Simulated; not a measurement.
# O6La2Sr2, r2SCAN: a self-consistent calculation at fixed positions

Program: an electronic-structure code (development build), plane waves with its own PAW datasets. The cell is a known structure type with other elements put in, at an estimated volume. It was generated, and needn't be a real material.

## Input

Lengths are in Å, energies in eV and positions fractional. Keys for the starting density, mixing and convergence are left out.

```yaml
crystal:
  lattice:
    - [2.851976, 2.967335, 4.168615]
    - [5.85764, 0.0, 0.0]
    - [-2.851976, 2.967335, -4.168615]
  atoms:
    - { symbol: O, position: [0.6932, 0.25, 0.6932] }
    - { symbol: O, position: [0.3068, 0.75, 0.3068] }
    - { symbol: La, position: [0.25019, 0.25, 0.25019] }
    - { symbol: La, position: [0.74981, 0.75, 0.74981] }
    - { symbol: O, position: [0.2625, 0.7948, 0.8039] }
    - { symbol: O, position: [0.8039, 0.7052, 0.2625] }
    - { symbol: O, position: [0.7375, 0.2052, 0.1961] }
    - { symbol: O, position: [0.1961, 0.2948, 0.7375] }
    - { symbol: Sr, position: [0.5, 0.5, 0.0] }
    - { symbol: Sr, position: [0.0, 0.0, 0.5] }
kpoints:
  mp_grid: { grid: [4, 4, 4], shift: [0.5, 0.5, 0.5] }
magnetization:
  spin_polarized: false
scf:
  occupations: { method: fermi_dirac, width: 0.0892 }
  lower_state_search: "off"
hamiltonian:
  pseudopotentials: { kind: paw }
  xc: r2scan
basis:
  ecutwfc: 500
```

## Result

- Free energy: -23055.8099 eV per cell, -2305.5810 eV per atom (its zero depends on the PAW datasets)
- Energy extrapolated to zero smearing: -23055.7256 eV per cell
- Valence electrons: 78
- k-points at the start of the run: 20
- Spin: not polarised

Electrons near each atom are the smooth valence density's integral over a sphere (radii in Å: O 0.95, La 1.40, Sr 1.40). The spheres may overlap, only waves up to 11 Å⁻¹ are summed, and the values aren't ionic charges.

| Atom | Electrons |
|---|---|
| O 1 | 5.69 |
| O 2 | 5.69 |
| La 3 | 7.98 |
| La 4 | 7.98 |
| O 5 | 5.69 |
| O 6 | 5.69 |
| O 7 | 5.69 |
| O 8 | 5.69 |
| Sr 9 | 9.09 |
| Sr 10 | 9.09 |

Long-wave Fourier components of the smooth valence density, as its integral over the cell times exp(-iG·r), in electrons:

| h k l | d, Å | Re | Im |
|---|---|---|---|
| 0 0 1 | 4.835 | -1.10 | 0.00 |
| 1 0 0 | 4.835 | -1.10 | 0.00 |
| 1 0 -1 | 4.169 | -10.9 | 0.00 |
| 0 1 -1 | 4.169 | -10.3 | 0.00 |
| 1 1 0 | 4.169 | 10.3 | 0.00 |
| 1 0 1 | 2.967 | -7.44 | 0.00 |
| 0 1 1 | 2.967 | -7.13 | 0.00 |
| 1 -1 0 | 2.967 | 7.13 | 0.00 |
| 1 1 -2 | 2.929 | 8.84 | 0.00 |
| 2 1 -1 | 2.929 | -8.84 | 0.00 |
| 1 2 -1 | 2.928 | -8.72 | 0.00 |
| 1 1 1 | 2.529 | 1.00 | 0.00 |
| 1 -1 1 | 2.529 | -1.00 | 0.00 |
| 0 1 -2 | 2.517 | 11.7 | 0.00 |

This state isn't known to be the ground state.
